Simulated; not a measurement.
# Sc6PtMn, a composed functional: a self-consistent calculation at fixed positions

Program: an electronic-structure code (development build), plane waves with its own PAW datasets. The cell is disordered. It was generated, and needn't be a real material.

## Input

Lengths are in Å, energies in eV and positions fractional. Keys for the starting density, mixing and convergence are left out.

```yaml
crystal:
  lattice:
    - [5.34586, 1.652724, 0.803833]
    - [0.404372, 5.524108, -0.931139]
    - [-0.197933, 0.575119, 5.84039]
  atoms:
    - { symbol: Sc, position: [0.928085, 0.805161, 0.283646] }
    - { symbol: Sc, position: [0.998681, 0.274029, 0.173318] }
    - { symbol: Sc, position: [0.115174, 0.090767, 0.61116] }
    - { symbol: Sc, position: [0.546971, 0.266252, 0.537805] }
    - { symbol: Sc, position: [0.04073, 0.624625, 0.730517] }
    - { symbol: Sc, position: [0.439983, 0.81971, 0.167386] }
    - { symbol: Pt, position: [0.542519, 0.733464, 0.697041] }
    - { symbol: Mn, position: [0.702019, 0.089142, 0.933995] }
kpoints:
  mp_grid: { grid: [4, 4, 3], shift: [0.0, 0.5, 0.5] }
magnetization:
  spin_polarized: false
scf:
  occupations: { method: fermi_dirac, width: 0.0361 }
  lower_state_search: "off"
hamiltonian:
  pseudopotentials: { kind: paw }
  xc: { exchange: { b88: 0.87, rpw86: 0.13 }, correlation: vwn5 }
basis:
  ecutwfc: 420
```

## Result

- Free energy: -29585.3077 eV per cell, -3698.1635 eV per atom (its zero depends on the PAW datasets)
- Energy extrapolated to zero smearing: -29585.2822 eV per cell
- Valence electrons: 99
- k-points at the start of the run: 24
- Spin: not polarised

Electrons near each atom are the smooth valence density's integral over a sphere (radii in Å: Sc 1.40, Pt 1.40, Mn 1.40). The spheres may overlap, only waves up to 11 Å⁻¹ are summed, and the values aren't ionic charges.

| Atom | Electrons |
|---|---|
| Sc 1 | 9.78 |
| Sc 2 | 9.66 |
| Sc 3 | 9.81 |
| Sc 4 | 9.66 |
| Sc 5 | 9.68 |
| Sc 6 | 9.64 |
| Pt 7 | 17.03 |
| Mn 8 | 14.40 |

Long-wave Fourier components of the smooth valence density, as its integral over the cell times exp(-iG·r), in electrons:

| h k l | d, Å | Re | Im |
|---|---|---|---|
| 0 0 1 | 5.770 | -3.03 | 12.3 |
| 0 1 0 | 5.256 | 15.5 | 8.30 |
| 1 0 0 | 5.253 | -3.06 | 11.8 |
| 1 1 0 | 4.595 | -0.26 | -3.34 |
| 1 0 1 | 4.267 | -1.02 | -2.54 |
| 0 1 -1 | 4.153 | 11.6 | 1.52 |
| 1 1 1 | 3.668 | -2.65 | 3.52 |
| 0 1 1 | 3.664 | 2.24 | -4.70 |
| 1 0 -1 | 3.589 | 3.47 | 20.1 |
| 1 1 -1 | 3.525 | 0.64 | 4.31 |
| 1 -1 0 | 3.203 | -5.39 | 13.5 |
| 1 -1 1 | 3.044 | -17.5 | 15.6 |
| 0 0 2 | 2.885 | -13.0 | -17.0 |
| 1 2 0 | 2.764 | 13.3 | -7.73 |

This state isn't known to be the ground state.
